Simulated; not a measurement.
# Ir2Li2Ga4, a composed functional: a self-consistent calculation at fixed positions

Program: an electronic-structure code (development build), plane waves with its own PAW datasets. The cell is strained, with displaced atoms. It was generated, and needn't be a real material.

## Input

Lengths are in Å, energies in eV and positions fractional. Keys for the starting density, mixing and convergence are left out.

```yaml
crystal:
  lattice:
    - [-2.972136, 5.940481, 2.967157]
    - [2.970483, -0.004495, 2.974493]
    - [2.972181, 2.973359, -0.006193]
  atoms:
    - { symbol: Ir, position: [0.989764, 0.016899, 0.00488] }
    - { symbol: Ir, position: [0.502063, 0.489607, 0.008091] }
    - { symbol: Li, position: [0.258949, 0.773147, 0.458178] }
    - { symbol: Li, position: [0.735119, 0.240179, 0.505677] }
    - { symbol: Ga, position: [0.106728, 0.339042, 0.280008] }
    - { symbol: Ga, position: [0.623957, 0.877425, 0.227993] }
    - { symbol: Ga, position: [0.385652, 0.119428, 0.747251] }
    - { symbol: Ga, position: [0.869304, 0.651717, 0.716589] }
kpoints:
  mp_grid: { grid: [3, 5, 5], shift: [0.0, 0.0, 0.5] }
magnetization:
  spin_polarized: false
scf:
  occupations: { method: methfessel_paxton, width: 0.0808 }
  lower_state_search: "off"
hamiltonian:
  pseudopotentials: { kind: paw }
  xc: { exchange: { rpw86: 0.18, pbe: 0.82 }, correlation: lda }
basis:
  ecutwfc: 420
```

## Result

- Free energy: -39786.6627 eV per cell, -4973.3328 eV per atom (its zero depends on the PAW datasets)
- Energy extrapolated to zero smearing: -39786.6627 eV per cell
- Valence electrons: 92
- k-points at the start of the run: 38
- Spin: not polarised

Electrons near each atom are the smooth valence density's integral over a sphere (radii in Å: Ir 1.40, Li 1.40, Ga 1.40). The spheres may overlap, only waves up to 11 Å⁻¹ are summed, and the values aren't ionic charges.

| Atom | Electrons |
|---|---|
| Ir 1 | 16.35 |
| Ir 2 | 16.36 |
| Li 3 | 3.20 |
| Li 4 | 3.36 |
| Ga 5 | 12.45 |
| Ga 6 | 12.52 |
| Ga 7 | 12.43 |
| Ga 8 | 12.51 |

Long-wave Fourier components of the smooth valence density, as its integral over the cell times exp(-iG·r), in electrons:

| h k l | d, Å | Re | Im |
|---|---|---|---|
| 1 0 0 | 6.861 | -0.43 | 3.03 |
| 0 1 0 | 3.591 | 3.79 | -2.22 |
| 1 0 1 | 3.590 | -3.75 | 0.32 |
| 0 1 1 | 3.583 | 0.57 | -1.04 |
| 0 0 1 | 3.439 | 16.0 | -1.36 |
| 1 -1 0 | 3.436 | 20.3 | 0.98 |
| 2 0 0 | 3.430 | 21.5 | 1.15 |
| 1 1 1 | 3.429 | 16.4 | -1.38 |
| 1 1 0 | 2.976 | -12.1 | -1.46 |
| 2 0 1 | 2.973 | -12.2 | -2.44 |
| 1 -1 -1 | 2.972 | -12.7 | 3.03 |
| 1 0 -1 | 2.732 | -2.71 | 2.38 |
| 2 -1 0 | 2.728 | 2.50 | 5.40 |
| 2 1 1 | 2.725 | 0.62 | 1.91 |

This state isn't known to be the ground state.
